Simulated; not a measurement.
# Eu2P2Ag2, a composed functional: a self-consistent calculation at fixed positions

Program: an electronic-structure code (development build), plane waves with its own PAW datasets. The cell is a known structure type with other elements put in, at an estimated volume. It was generated, and needn't be a real material.

## Input

Lengths are in Å, energies in eV and positions fractional. Keys for the starting density, mixing and convergence are left out.

```yaml
crystal:
  lattice:
    - [2.21250066, 3.83216249, 0.0]
    - [-2.21250066, 3.83216249, 0.0]
    - [0.0, 0.0, 8.68859091]
  atoms:
    - { symbol: Eu, position: [0.0, 0.0, 0.0], spin: 7.0 }
    - { symbol: Eu, position: [0.0, 0.0, 0.5], spin: 7.0 }
    - { symbol: P, position: [0.3333, 0.3334, 0.25] }
    - { symbol: P, position: [0.6666, 0.6667, 0.75] }
    - { symbol: Ag, position: [0.3333, 0.3334, 0.75] }
    - { symbol: Ag, position: [0.6666, 0.6667, 0.25] }
kpoints:
  mp_grid: { grid: [3, 3, 1], shift: [0, 0, 0] }
magnetization:
  spin_polarized: true
scf:
  occupations: { method: fermi_dirac }
  lower_state_search: full
hamiltonian:
  pseudopotentials: { kind: paw }
  xc:
    exchange: pbe
    correlation: pbe
    exx: { coeff: 0.283, omega: 0.11 }
basis:
  ecutwfc: 420
```

## Result

The hybrid ran on the mesh above. Its free energy and density were then corrected to a 5×5×2 mesh, by adding the change that a PBE run showed between the two meshes.

- Free energy: -34244.1730 eV per cell, -5707.3622 eV per atom (its zero depends on the PAW datasets)
- Valence electrons: 82
- Spin: collinear
- Total spin moment of the cell: about 0.0 μB

Electrons near each atom are the smooth valence density's integral over a sphere (radii in Å: Eu 1.40, P 1.39, Ag 1.40). The spheres may overlap, only waves up to 11 Å⁻¹ are summed, and the values aren't ionic charges. The spin moments are the program's own, from other spheres that don't overlap.

| Atom | Electrons | Spin moment, μB |
|---|---|---|
| Eu 1 | 14.78 | -6.97 |
| Eu 2 | 14.78 | 6.97 |
| P 3 | 4.49 | 0.00 |
| P 4 | 4.49 | 0.00 |
| Ag 5 | 18.20 | 0.00 |
| Ag 6 | 18.20 | 0.00 |

Long-wave Fourier components of the smooth valence density, as its integral over the cell times exp(-iG·r), in electrons:

| h k l | d, Å | Re | Im |
|---|---|---|---|
| 0 0 2 | 4.344 | -12.3 | 0.00 |
| 0 1 0 | 3.832 | 5.93 | 0.01 |
| 1 0 0 | 3.832 | 5.93 | -0.01 |
| 1 1 0 | 3.832 | 5.93 | 0.00 |
| 0 1 1 | 3.506 | 19.9 | -0.01 |
| 0 1 -1 | 3.506 | -19.9 | 0.01 |
| 1 0 1 | 3.506 | 19.9 | 0.01 |
| 1 0 -1 | 3.506 | -19.9 | -0.01 |
| 1 1 1 | 3.506 | -20.0 | 0.00 |
| 1 1 -1 | 3.506 | 20.0 | 0.00 |
| 0 1 2 | 2.874 | 32.8 | 0.00 |
| 0 1 -2 | 2.874 | 32.8 | 0.00 |
| 1 0 2 | 2.874 | 32.8 | 0.00 |
| 1 0 -2 | 2.874 | 32.8 | 0.00 |

This state isn't known to be the ground state.
